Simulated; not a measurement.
# BaNiHo2O5, PBE: a self-consistent calculation at fixed positions

Program: an electronic-structure code (development build), plane waves with its own PAW datasets. The cell is a known structure type with other elements put in, then strained and with its atoms displaced. It was generated, and needn't be a real material.

## Input

Lengths are in Å, energies in eV and positions fractional. Keys for the starting density, mixing and convergence are left out.

```yaml
crystal:
  lattice:
    - [-0.00196, 5.935316, -0.000627]
    - [3.81634, -0.00126, -0.000741]
    - [1.90832, 2.967643, -5.8224]
  atoms:
    - { symbol: Ba, position: [0.983812, 0.963534, 0.024278] }
    - { symbol: Ni, position: [0.519959, 0.504102, 0.973039] }
    - { symbol: Ho, position: [0.728144, 0.196061, 0.588607] }
    - { symbol: Ho, position: [0.304409, 0.815918, 0.406114] }
    - { symbol: O, position: [0.113213, 0.358709, 0.288368] }
    - { symbol: O, position: [0.600442, 0.366595, 0.297667] }
    - { symbol: O, position: [0.868115, 0.648347, 0.71374] }
    - { symbol: O, position: [0.408694, 0.63096, 0.721265] }
    - { symbol: O, position: [0.503812, 0.996094, 0.996064] }
kpoints:
  mp_grid: { grid: [4, 5, 3], shift: [0.0, 0.5, 0.5] }
magnetization:
  spin_polarized: false
scf:
  occupations: { method: fermi_dirac }
  lower_state_search: "off"
hamiltonian:
  pseudopotentials: { kind: paw }
  xc: pbe
basis:
  ecutwfc: 420
```

## Result

- Free energy: -37269.5186 eV per cell, -4141.0576 eV per atom (its zero depends on the PAW datasets)
- Energy extrapolated to zero smearing: -37268.7852 eV per cell
- Valence electrons: 100
- k-points at the start of the run: 31
- Spin: not polarised

Electrons near each atom are the smooth valence density's integral over a sphere (radii in Å: Ba 1.40, Ni 1.38, Ho 1.40, O 0.95). The spheres may overlap, only waves up to 11 Å⁻¹ are summed, and the values aren't ionic charges.

| Atom | Electrons |
|---|---|
| Ba 1 | 7.36 |
| Ni 2 | 18.00 |
| Ho 3 | 19.02 |
| Ho 4 | 18.90 |
| O 5 | 5.60 |
| O 6 | 5.59 |
| O 7 | 5.63 |
| O 8 | 5.58 |
| O 9 | 5.70 |

Long-wave Fourier components of the smooth valence density, as its integral over the cell times exp(-iG·r), in electrons:

| h k l | d, Å | Re | Im |
|---|---|---|---|
| 0 0 1 | 5.822 | -6.88 | 1.46 |
| 1 0 1 | 5.288 | -27.6 | -1.33 |
| 1 0 0 | 5.287 | -24.5 | 4.43 |
| 0 1 1 | 3.627 | -10.8 | -1.10 |
| 0 1 0 | 3.626 | -6.88 | 1.18 |
| 1 0 2 | 3.249 | 9.31 | -6.20 |
| 1 0 -1 | 3.248 | 7.83 | 3.04 |
| 1 -1 0 | 3.211 | -12.9 | 0.20 |
| 1 1 1 | 3.209 | -14.5 | 4.33 |
| 2 0 1 | 2.968 | 29.8 | -5.99 |
| 0 0 2 | 2.911 | 15.2 | 5.09 |
| 1 -1 -1 | 2.812 | 34.2 | -5.55 |
| 1 -1 1 | 2.811 | 30.8 | 0.66 |
| 1 1 2 | 2.811 | 33.7 | 1.27 |

This state isn't known to be the ground state.
